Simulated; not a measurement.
# GdBr4, r2SCAN: a self-consistent calculation at fixed positions

Program: an electronic-structure code (development build), plane waves with its own PAW datasets. The system is an isolated atom, molecule or cluster in a periodic box.

## Input

Lengths are in Å, energies in eV and positions fractional. Keys for the starting density, mixing and convergence are left out.

```yaml
crystal:
  lattice:
    - [15.949243, 0.0, 0.0]
    - [0.0, 16.398932, 0.0]
    - [0.0, 0.0, 16.407746]
  atoms:
    - { symbol: Gd, position: [0.451903227, 0.48089785, 0.507783296], spin: 7 }
    - { symbol: Br, position: [0.638625333, 0.516910636, 0.46174661] }
    - { symbol: Br, position: [0.361374667, 0.413046226, 0.351276321] }
    - { symbol: Br, position: [0.362380275, 0.648534887, 0.568102918] }
    - { symbol: Br, position: [0.448562842, 0.351465113, 0.648723679] }
kpoints:
  mp_grid: { grid: [1, 1, 1], shift: [0.0, 0.0, 0.0] }
magnetization:
  spin_polarized: true
scf:
  occupations: { method: fermi_dirac }
hamiltonian:
  pseudopotentials: { kind: paw }
  xc: r2scan
basis:
  ecutwfc: 500
```

## Result

- Free energy: -20521.3171 eV per cell, -4104.2634 eV per atom (its zero depends on the PAW datasets)
- Energy extrapolated to zero smearing: -20521.1700 eV per cell
- Valence electrons: 46
- k-points at the start of the run: 1
- Spin: collinear
- Total spin moment of the cell: about 6.1 μB

Electrons near each atom are the smooth valence density's integral over a sphere (radii in Å: Gd 1.40, Br 1.40). The spheres may overlap, only waves up to 11 Å⁻¹ are summed, and the values aren't ionic charges. The spin moments are the program's own, from other spheres that don't overlap.

| Atom | Electrons | Spin moment, μB |
|---|---|---|
| Gd 1 | 15.29 | 7.06 |
| Br 2 | 5.93 | -0.19 |
| Br 3 | 5.93 | -0.20 |
| Br 4 | 5.91 | -0.28 |
| Br 5 | 5.93 | -0.20 |

Long-wave Fourier components of the smooth valence density, as its integral over the cell times exp(-iG·r), in electrons:

| h k l | d, Å | Re | Im |
|---|---|---|---|
| 0 0 1 | 16.408 | -38.2 | 2.05 |
| 0 1 0 | 16.399 | -37.9 | -4.91 |
| 1 0 0 | 15.949 | -36.1 | -12.5 |
| 0 1 1 | 11.599 | 31.9 | 2.20 |
| 0 1 -1 | 11.599 | 32.8 | 1.14 |
| 1 0 1 | 11.437 | 31.5 | 5.70 |
| 1 0 -1 | 11.437 | 29.1 | 12.1 |
| 1 1 0 | 11.434 | 28.6 | 13.8 |
| 1 -1 0 | 11.434 | 31.5 | 3.17 |
| 1 1 1 | 9.381 | -27.2 | -5.11 |
| 1 1 -1 | 9.381 | -24.7 | -11.8 |
| 1 -1 1 | 9.381 | -25.1 | -4.94 |
| 1 -1 -1 | 9.381 | -26.8 | -1.69 |
| 0 0 2 | 8.204 | 21.8 | -3.38 |

This state isn't known to be the ground state.
